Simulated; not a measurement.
# Ni2NbGa, r2SCAN: a self-consistent calculation at fixed positions

Program: an electronic-structure code (development build), plane waves with its own PAW datasets. The cell is a known structure type with other elements put in, at an estimated volume. It was generated, and needn't be a real material.

## Input

Lengths are in Å, energies in eV and positions fractional. Keys for the starting density, mixing and convergence are left out.

```yaml
crystal:
  lattice:
    - [0.0, 2.947153, 2.947153]
    - [2.947153, 0.0, 2.947153]
    - [2.947153, 2.947153, 0.0]
  atoms:
    - { symbol: Ni, position: [0.25, 0.25, 0.25] }
    - { symbol: Ni, position: [0.75, 0.75, 0.75] }
    - { symbol: Nb, position: [0.5, 0.5, 0.5] }
    - { symbol: Ga, position: [0.0, 0.0, 0.0] }
kpoints:
  mp_grid: { grid: [5, 5, 5], shift: [0.0, 0.0, 0.0] }
magnetization:
  spin_polarized: false
scf:
  occupations: { method: fermi_dirac }
  lower_state_search: "off"
hamiltonian:
  pseudopotentials: { kind: paw }
  xc: r2scan
basis:
  ecutwfc: 500
```

## Result

- Free energy: -20045.9801 eV per cell, -5011.4950 eV per atom (its zero depends on the PAW datasets)
- Energy extrapolated to zero smearing: -20045.9582 eV per cell
- Valence electrons: 62
- k-points at the start of the run: 10
- Spin: not polarised

Electrons near each atom are the smooth valence density's integral over a sphere (radii in Å: Ni 1.38, Nb 1.40, Ga 1.40). The spheres may overlap, only waves up to 11 Å⁻¹ are summed, and the values aren't ionic charges.

| Atom | Electrons |
|---|---|
| Ni 1 | 18.17 |
| Ni 2 | 18.17 |
| Nb 3 | 11.69 |
| Ga 4 | 12.59 |

Long-wave Fourier components of the smooth valence density, as the integral over the cell of the density times exp(-iG·r), in electrons:

| h k l | d, Å | Re | Im |
|---|---|---|---|
| 0 0 1 | 3.403 | 2.03 | 0.00 |
| 0 1 0 | 3.403 | 2.03 | 0.00 |
| 1 0 0 | 3.403 | 2.03 | 0.00 |
| 1 1 1 | 3.403 | 2.03 | 0.00 |
| 0 1 1 | 2.947 | -11.5 | 0.00 |
| 1 0 1 | 2.947 | -11.5 | 0.00 |
| 1 1 0 | 2.947 | -11.5 | 0.00 |
| 0 1 -1 | 2.084 | 32.8 | 0.00 |
| 1 0 -1 | 2.084 | 32.8 | 0.00 |
| 1 1 2 | 2.084 | 32.8 | 0.00 |
| 1 2 1 | 2.084 | 32.8 | 0.00 |
| 1 -1 0 | 2.084 | 32.8 | 0.00 |
| 2 1 1 | 2.084 | 32.8 | 0.00 |
| 0 1 2 | 1.777 | 3.43 | 0.00 |

This state isn't known to be the ground state. Spin polarisation was switched off, and a magnetic state may lie much lower.
